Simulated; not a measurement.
# Fe4Ho2, PBE +U: a self-consistent calculation at fixed positions

Program: an electronic-structure code (development build), plane waves with its own PAW datasets. The cell matches entry 1541031 of the Crystallography Open Database, at 0.999 times its volume per atom.

## Input

Lengths are in Å, energies in eV and positions fractional. Keys for the starting density, mixing and convergence are left out.

```yaml
crystal:
  lattice:
    - [0.0, 3.66545003, 3.66545003]
    - [3.66545003, 0.0, 3.66545003]
    - [3.66545003, 3.66545003, 0.0]
  atoms:
    - { symbol: Fe, position: [0.625, 0.625, 0.625], spin: 4.0 }
    - { symbol: Fe, position: [0.125, 0.625, 0.625], spin: -4.0 }
    - { symbol: Fe, position: [0.625, 0.625, 0.125], spin: 4.0 }
    - { symbol: Fe, position: [0.625, 0.125, 0.625], spin: -4.0 }
    - { symbol: Ho, position: [0.0, 0.0, 0.0], spin: 4.0 }
    - { symbol: Ho, position: [0.25, 0.25, 0.25], spin: -4.0 }
kpoints:
  mp_grid: { grid: [4, 4, 4], shift: [0.0, 0.0, 0.0] }
magnetization:
  spin_polarized: true
scf:
  occupations: { method: cold, width: 0.1589 }
hamiltonian:
  pseudopotentials: { kind: paw }
  xc: pbe
  hubbard:
    projectors: all-electron-ortho-atomic
    sites:
      - { species: Fe, l: d, u_eff: 1.9 }
      - { species: Ho, l: f, u_eff: 3.07 }
basis:
  ecutwfc: 420
```

## Result

- Free energy: -40554.2010 eV per cell, -6759.0335 eV per atom (its zero depends on the PAW datasets)
- Energy extrapolated to zero smearing: -40554.2013 eV per cell
- Valence electrons: 106
- k-points at the start of the run: 36 (the crystal's symmetry wasn't imposed)
- Spin: collinear
- Total spin moment of the cell: about 0.1 μB

Electrons near each atom are the smooth valence density's integral over a sphere (radii in Å: Fe 1.40, Ho 1.40). The spheres may overlap, only waves up to 11 Å⁻¹ are summed, and the values aren't ionic charges. The spin moments are the program's own, from other spheres that don't overlap.

| Atom | Electrons | Spin moment, μB |
|---|---|---|
| Fe 1 | 15.67 | -2.54 |
| Fe 2 | 15.67 | -2.54 |
| Fe 3 | 15.67 | -2.54 |
| Fe 4 | 15.67 | -2.54 |
| Ho 5 | 18.98 | 4.49 |
| Ho 6 | 18.98 | 4.49 |

Long-wave Fourier components of the smooth valence density, as its integral over the cell times exp(-iG·r), in electrons:

| h k l | d, Å | Re | Im |
|---|---|---|---|
| 0 0 1 | 4.232 | -2.61 | 2.61 |
| 0 1 0 | 4.232 | -2.61 | 2.61 |
| 1 0 0 | 4.232 | -2.61 | 2.61 |
| 1 1 1 | 4.232 | -2.61 | -2.61 |
| 1 2 1 | 2.592 | 24.0 | 0.00 |
| 2 1 1 | 2.592 | 24.0 | 0.00 |
| 0 1 -1 | 2.592 | 24.0 | 0.00 |
| 1 0 -1 | 2.592 | 24.0 | 0.00 |
| 1 1 2 | 2.592 | 24.0 | 0.00 |
| 1 -1 0 | 2.592 | 24.0 | 0.00 |
| 0 1 2 | 2.210 | 23.3 | 23.3 |
| 0 2 1 | 2.210 | 23.3 | 23.3 |
| 1 0 2 | 2.210 | 23.3 | 23.3 |
| 1 1 -1 | 2.210 | 23.3 | -23.3 |

This state isn't known to be the ground state. An open f shell has many self-consistent states, and a run often ends in a higher one.
